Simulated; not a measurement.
# S4Co2Ag2, PBE: a self-consistent calculation at fixed positions

Program: an electronic-structure code (development build), plane waves with its own PAW datasets. The cell is a known structure type with other elements put in, then strained and with its atoms displaced. It was generated, and needn't be a real material.

## Input

Lengths are in Å, energies in eV and positions fractional. Keys for the starting density, mixing and convergence are left out.

```yaml
crystal:
  lattice:
    - [3.855062, 3.866764, 0.023755]
    - [3.849571, -3.861261, 0.018211]
    - [3.683289, -0.000723, -4.668356]
  atoms:
    - { symbol: S, position: [0.985562, 0.671654, 0.770536] }
    - { symbol: S, position: [0.686199, 0.005845, 0.268908] }
    - { symbol: Co, position: [0.621914, 0.37341, 0.988605] }
    - { symbol: Co, position: [0.376003, 0.617438, 0.483453] }
    - { symbol: S, position: [0.513233, 0.26987, 0.705301] }
    - { symbol: S, position: [0.294854, 0.519086, 0.216733] }
    - { symbol: Ag, position: [0.092606, 0.908512, 0.001969] }
    - { symbol: Ag, position: [0.893126, 0.094262, 0.510176] }
kpoints:
  mp_grid: { grid: [4, 4, 4], shift: [0.5, 0.0, 0.0] }
magnetization:
  spin_polarized: false
scf:
  occupations: { method: fermi_dirac }
  lower_state_search: "off"
hamiltonian:
  pseudopotentials: { kind: paw }
  xc: pbe
basis:
  ecutwfc: 420
```

## Result

- Free energy: -29042.2507 eV per cell, -3630.2813 eV per atom (its zero depends on the PAW datasets)
- Energy extrapolated to zero smearing: -29042.1434 eV per cell
- Valence electrons: 96
- k-points at the start of the run: 32
- Spin: not polarised

Electrons near each atom are the smooth valence density's integral over a sphere (radii in Å: S 1.32, Co 1.39, Ag 1.40). The spheres may overlap, only waves up to 11 Å⁻¹ are summed, and the values aren't ionic charges.

| Atom | Electrons |
|---|---|
| S 1 | 5.66 |
| S 2 | 5.65 |
| Co 3 | 17.31 |
| Co 4 | 17.24 |
| S 5 | 5.56 |
| S 6 | 5.59 |
| Ag 7 | 18.25 |
| Ag 8 | 18.30 |

Long-wave Fourier components of the smooth valence density, as its integral over the cell times exp(-iG·r), in electrons:

| h k l | d, Å | Re | Im |
|---|---|---|---|
| 1 0 0 | 4.780 | 1.54 | 1.60 |
| 0 1 0 | 4.771 | 2.56 | -0.97 |
| 0 0 1 | 4.688 | -0.17 | 0.26 |
| 1 0 1 | 4.656 | -1.00 | 4.62 |
| 0 1 1 | 4.655 | 2.40 | -2.79 |
| 1 -1 0 | 3.864 | 8.97 | 0.42 |
| 1 1 1 | 3.849 | 0.28 | -2.81 |
| 1 1 0 | 3.037 | 49.8 | 11.5 |
| 1 -1 -1 | 2.984 | -10.1 | -47.6 |
| 1 -1 1 | 2.980 | 11.6 | -47.8 |
| 1 1 2 | 2.916 | 50.8 | -5.37 |
| 1 0 -1 | 2.748 | 3.81 | -0.11 |
| 0 1 -1 | 2.745 | -2.46 | -2.15 |
| 2 0 1 | 2.729 | 2.55 | -37.8 |

This state isn't known to be the ground state.
